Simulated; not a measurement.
# HAgCs2Br6, r2SCAN: a self-consistent calculation at fixed positions

Program: an electronic-structure code (development build), plane waves with its own PAW datasets. The cell is a known structure type with other elements put in, then strained and with its atoms displaced. It was generated, and needn't be a real material.

## Input

Lengths are in Å, energies in eV and positions fractional. Keys for the starting density, mixing and convergence are left out.

```yaml
crystal:
  lattice:
    - [0.022124, 5.579153, 5.489693]
    - [5.56311, 0.003735, 5.508082]
    - [5.526063, 5.560496, 0.040781]
  atoms:
    - { symbol: H, position: [0.996421, 0.003192, 0.004017] }
    - { symbol: Ag, position: [0.493214, 0.52913, 0.495699] }
    - { symbol: Cs, position: [0.261716, 0.231626, 0.264649] }
    - { symbol: Cs, position: [0.753752, 0.742102, 0.756203] }
    - { symbol: Br, position: [0.259132, 0.733505, 0.239237] }
    - { symbol: Br, position: [0.245001, 0.756909, 0.741504] }
    - { symbol: Br, position: [0.74172, 0.247083, 0.738184] }
    - { symbol: Br, position: [0.777499, 0.261787, 0.234608] }
    - { symbol: Br, position: [0.252854, 0.259652, 0.754964] }
    - { symbol: Br, position: [0.755529, 0.755834, 0.244587] }
kpoints:
  mp_grid: { grid: [3, 3, 3], shift: [0.0, 0.0, 0.5] }
magnetization:
  spin_polarized: false
scf:
  occupations: { method: fermi_dirac }
  lower_state_search: "off"
hamiltonian:
  pseudopotentials: { kind: paw }
  xc: r2scan
basis:
  ecutwfc: 500
```

## Result

- Free energy: -35755.7990 eV per cell, -3575.5799 eV per atom (its zero depends on the PAW datasets)
- Energy extrapolated to zero smearing: -35755.6984 eV per cell
- Valence electrons: 80
- k-points at the start of the run: 14
- Spin: not polarised

Electrons near each atom are the smooth valence density's integral over a sphere (radii in Å: H 0.66, Ag 1.40, Cs 1.40, Br 1.40). The spheres may overlap, only waves up to 11 Å⁻¹ are summed, and the values aren't ionic charges.

| Atom | Electrons |
|---|---|
| H 1 | 0.35 |
| Ag 2 | 17.83 |
| Cs 3 | 6.67 |
| Cs 4 | 6.67 |
| Br 5 | 5.97 |
| Br 6 | 6.00 |
| Br 7 | 5.97 |
| Br 8 | 5.94 |
| Br 9 | 5.95 |
| Br 10 | 5.98 |

Long-wave Fourier components of the smooth valence density, as its integral over the cell times exp(-iG·r), in electrons:

| h k l | d, Å | Re | Im |
|---|---|---|---|
| 1 1 1 | 6.407 | -17.6 | 1.95 |
| 0 1 0 | 6.401 | -16.3 | 3.08 |
| 1 0 0 | 6.372 | -15.9 | -0.77 |
| 0 0 1 | 6.344 | -16.0 | -0.44 |
| 1 0 1 | 5.568 | 15.7 | 1.60 |
| 0 1 1 | 5.533 | 15.3 | -2.09 |
| 1 1 0 | 5.478 | 15.3 | -2.66 |
| 1 -1 0 | 3.930 | 15.4 | 2.95 |
| 1 1 2 | 3.920 | 15.9 | -4.64 |
| 1 2 1 | 3.914 | 15.2 | -0.32 |
| 2 1 1 | 3.913 | 15.6 | -2.99 |
| 0 1 -1 | 3.897 | 15.3 | -2.31 |
| 1 0 -1 | 3.872 | 15.8 | 1.25 |
| 2 1 2 | 3.355 | -14.5 | 0.89 |

This state isn't known to be the ground state.
